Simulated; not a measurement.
# PtCoF6, r2SCAN: a self-consistent calculation at fixed positions

Program: an electronic-structure code (development build), plane waves with its own PAW datasets. The cell matches entry 1536613 of the Crystallography Open Database, at 0.985 times its volume per atom.

## Input

Lengths are in Å, energies in eV and positions fractional. Keys for the starting density, mixing and convergence are left out.

```yaml
crystal:
  lattice:
    - [2.4869976, 1.43587304, 4.57938826]
    - [-2.4869976, 1.43587304, 4.57938826]
    - [0.0, -2.87173613, 4.57938826]
  atoms:
    - { symbol: Pt, position: [0.0, 0.0, 0.0] }
    - { symbol: Co, position: [0.5, 0.5, 0.5] }
    - { symbol: F, position: [0.236, 0.64, 0.875] }
    - { symbol: F, position: [0.875, 0.236, 0.64] }
    - { symbol: F, position: [0.64, 0.875, 0.236] }
    - { symbol: F, position: [0.764, 0.36, 0.125] }
    - { symbol: F, position: [0.125, 0.764, 0.36] }
    - { symbol: F, position: [0.36, 0.125, 0.764] }
kpoints:
  mp_grid: { grid: [5, 5, 5], shift: [0.0, 0.0, 0.0] }
magnetization:
  spin_polarized: true
scf:
  occupations: { method: tetrahedron }
hamiltonian:
  pseudopotentials: { kind: paw }
  xc: r2scan
basis:
  ecutwfc: 500
```

## Result

- Free energy: -22523.6812 eV per cell, -2815.4602 eV per atom (its zero depends on the PAW datasets)
- Valence electrons: 77
- k-points at the start of the run: 23
- Spin: collinear
- Total spin moment of the cell: about 3.0 μB

Electrons near each atom are the smooth valence density's integral over a sphere (radii in Å: Pt 1.40, Co 1.39, F 0.96). The spheres may overlap, only waves up to 11 Å⁻¹ are summed, and the values aren't ionic charges. The spin moments are the program's own, from other spheres that don't overlap.

| Atom | Electrons | Spin moment, μB |
|---|---|---|
| Pt 1 | 18.15 | 0.03 |
| Co 2 | 16.70 | 2.58 |
| F 3 | 6.81 | 0.03 |
| F 4 | 6.81 | 0.03 |
| F 5 | 6.81 | 0.03 |
| F 6 | 6.81 | 0.03 |
| F 7 | 6.81 | 0.03 |
| F 8 | 6.81 | 0.03 |

Long-wave Fourier components of the smooth valence density, as its integral over the cell times exp(-iG·r), in electrons:

| h k l | d, Å | Re | Im |
|---|---|---|---|
| 1 1 1 | 4.579 | -0.31 | 0.00 |
| 0 1 0 | 4.110 | 1.12 | 0.00 |
| 1 0 0 | 4.110 | 1.12 | 0.00 |
| 0 0 1 | 4.110 | 1.12 | 0.00 |
| 0 1 1 | 3.649 | 31.3 | 0.00 |
| 1 0 1 | 3.649 | 31.3 | 0.00 |
| 1 1 0 | 3.649 | 31.3 | 0.00 |
| 1 2 1 | 2.685 | 16.3 | 0.00 |
| 2 1 1 | 2.685 | 16.3 | 0.00 |
| 1 1 2 | 2.685 | 16.3 | 0.00 |
| 1 -1 0 | 2.487 | 6.64 | 0.00 |
| 0 1 -1 | 2.487 | 6.64 | 0.00 |
| 1 0 -1 | 2.487 | 6.64 | 0.00 |
| 2 2 1 | 2.317 | -4.09 | 0.00 |

This state isn't known to be the ground state.
